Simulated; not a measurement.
# F6I2Sn4, a composed functional: a self-consistent calculation at fixed positions

Program: an electronic-structure code (development build), plane waves with its own PAW datasets. The cell is strained, with displaced atoms. It was generated, and needn't be a real material.

## Input

Lengths are in Å, energies in eV and positions fractional. Keys for the starting density, mixing and convergence are left out.

```yaml
crystal:
  lattice:
    - [0.027654, 4.556539, -0.053525]
    - [6.876403, -2.235558, 0.091672]
    - [-0.089801, 0.114374, -9.552489]
  atoms:
    - { symbol: F, position: [0.218045, 0.416518, 0.45621] }
    - { symbol: F, position: [0.796204, 0.580547, 0.957852] }
    - { symbol: F, position: [0.195184, 0.409683, 0.0409] }
    - { symbol: F, position: [0.793799, 0.588666, 0.536195] }
    - { symbol: I, position: [0.011865, 0.038089, 0.763729] }
    - { symbol: I, position: [0.985382, 0.97021, 0.245394] }
    - { symbol: F, position: [0.27993, 0.569606, 0.755434] }
    - { symbol: F, position: [0.700767, 0.421716, 0.251446] }
    - { symbol: Sn, position: [0.346942, 0.725766, 0.565089] }
    - { symbol: Sn, position: [0.651469, 0.279518, 0.064786] }
    - { symbol: Sn, position: [0.369557, 0.740003, 0.932535] }
    - { symbol: Sn, position: [0.631626, 0.277892, 0.433746] }
kpoints:
  mp_grid: { grid: [4, 3, 2], shift: [0.0, 0.5, 0.5] }
magnetization:
  spin_polarized: false
scf:
  occupations: { method: methfessel_paxton, width: 0.0189 }
  lower_state_search: "off"
hamiltonian:
  pseudopotentials: { kind: paw }
  xc: { exchange: { b88: 0.17, rpbe: 0.83 }, correlation: pbe }
basis:
  ecutwfc: 420
```

## Result

- Free energy: -44053.8274 eV per cell, -3671.1523 eV per atom (its zero depends on the PAW datasets)
- Energy extrapolated to zero smearing: -44053.8274 eV per cell
- Valence electrons: 132
- k-points at the start of the run: 12
- Spin: not polarised

Electrons near each atom are the smooth valence density's integral over a sphere (radii in Å: F 0.96, I 1.40, Sn 1.40). The spheres may overlap, only waves up to 11 Å⁻¹ are summed, and the values aren't ionic charges.

| Atom | Electrons |
|---|---|
| F 1 | 6.67 |
| F 2 | 6.67 |
| F 3 | 6.67 |
| F 4 | 6.67 |
| I 5 | 15.08 |
| I 6 | 15.09 |
| F 7 | 6.74 |
| F 8 | 6.77 |
| Sn 9 | 11.92 |
| Sn 10 | 12.04 |
| Sn 11 | 11.98 |
| Sn 12 | 12.03 |

Long-wave Fourier components of the smooth valence density, as the integral over the cell of the density times exp(-iG·r), in electrons:

| h k l | d, Å | Re | Im |
|---|---|---|---|
| 0 0 1 | 9.549 | 2.01 | -0.22 |
| 0 1 0 | 6.889 | -12.2 | -1.07 |
| 0 1 -1 | 5.638 | 23.6 | -1.10 |
| 0 1 1 | 5.537 | -19.0 | -0.20 |
| 0 0 2 | 4.775 | 11.7 | 3.07 |
| 1 0 0 | 4.341 | 4.00 | 0.04 |
| 1 -1 0 | 4.309 | 1.83 | -0.29 |
| 1 0 1 | 3.977 | 22.1 | 1.98 |
| 1 -1 1 | 3.970 | -20.5 | 0.28 |
| 0 1 -2 | 3.960 | -35.3 | -0.08 |
| 1 0 -1 | 3.927 | -17.6 | 0.74 |
| 0 1 2 | 3.890 | -34.5 | 1.67 |
| 1 -1 -1 | 3.886 | 20.2 | 2.64 |
| 0 2 0 | 3.445 | 4.47 | 1.96 |

This state isn't known to be the ground state.
